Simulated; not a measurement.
# Cu2NdB2, r2SCAN: a self-consistent calculation at fixed positions

Program: an electronic-structure code (development build), plane waves with its own PAW datasets. The cell is a known structure type with other elements put in, at an estimated volume. It was generated, and needn't be a real material.

## Input

Lengths are in Å, energies in eV and positions fractional. Keys for the starting density, mixing and convergence are left out.

```yaml
crystal:
  lattice:
    - [0.0, 3.62938757, 0.0]
    - [3.62938757, 0.0, 0.0]
    - [1.81469379, 1.81469379, -4.97019923]
  atoms:
    - { symbol: Cu, position: [0.75, 0.25, 0.5] }
    - { symbol: Cu, position: [0.25, 0.75, 0.5] }
    - { symbol: Nd, position: [0.0, 0.0, 0.0] }
    - { symbol: B, position: [0.375, 0.375, 0.25] }
    - { symbol: B, position: [0.625, 0.625, 0.75] }
kpoints:
  mp_grid: { grid: [5, 5, 4], shift: [0.5, 0.5, 0.0] }
magnetization:
  spin_polarized: false
scf:
  occupations: { method: fermi_dirac }
  lower_state_search: standard
hamiltonian:
  pseudopotentials: { kind: paw }
  xc: r2scan
basis:
  ecutwfc: 500
```

## Result

- Free energy: -20918.1569 eV per cell, -4183.6314 eV per atom (its zero depends on the PAW datasets)
- Energy extrapolated to zero smearing: -20917.9643 eV per cell
- Valence electrons: 58
- k-points at the start of the run: 33
- Spin: not polarised

Electrons near each atom are the smooth valence density's integral over a sphere (radii in Å: Cu 1.40, Nd 1.40, B 1.15). The spheres may overlap, only waves up to 11 Å⁻¹ are summed, and the values aren't ionic charges.

| Atom | Electrons |
|---|---|
| Cu 1 | 19.04 |
| Cu 2 | 19.04 |
| Nd 3 | 11.65 |
| B 4 | 2.65 |
| B 5 | 2.65 |

Long-wave Fourier components of the smooth valence density, as its integral over the cell times exp(-iG·r), in electrons:

| h k l | d, Å | Re | Im |
|---|---|---|---|
| 0 0 1 | 4.970 | -23.9 | 0.00 |
| 0 1 0 | 3.409 | 5.22 | 0.00 |
| 0 1 1 | 3.409 | 5.23 | 0.00 |
| 1 0 0 | 3.409 | 5.22 | 0.00 |
| 1 0 1 | 3.409 | 5.23 | 0.00 |
| 1 1 1 | 2.566 | -19.8 | 0.00 |
| 1 -1 0 | 2.566 | -19.8 | 0.00 |
| 0 0 2 | 2.485 | 29.2 | 0.00 |
| 0 1 2 | 2.447 | 6.04 | 0.00 |
| 0 1 -1 | 2.447 | 6.04 | 0.00 |
| 1 0 2 | 2.447 | 6.04 | 0.00 |
| 1 0 -1 | 2.447 | 6.04 | 0.00 |
| 1 1 0 | 2.280 | 29.2 | 0.00 |
| 1 -1 1 | 2.280 | 29.2 | 0.00 |

This state isn't known to be the ground state.
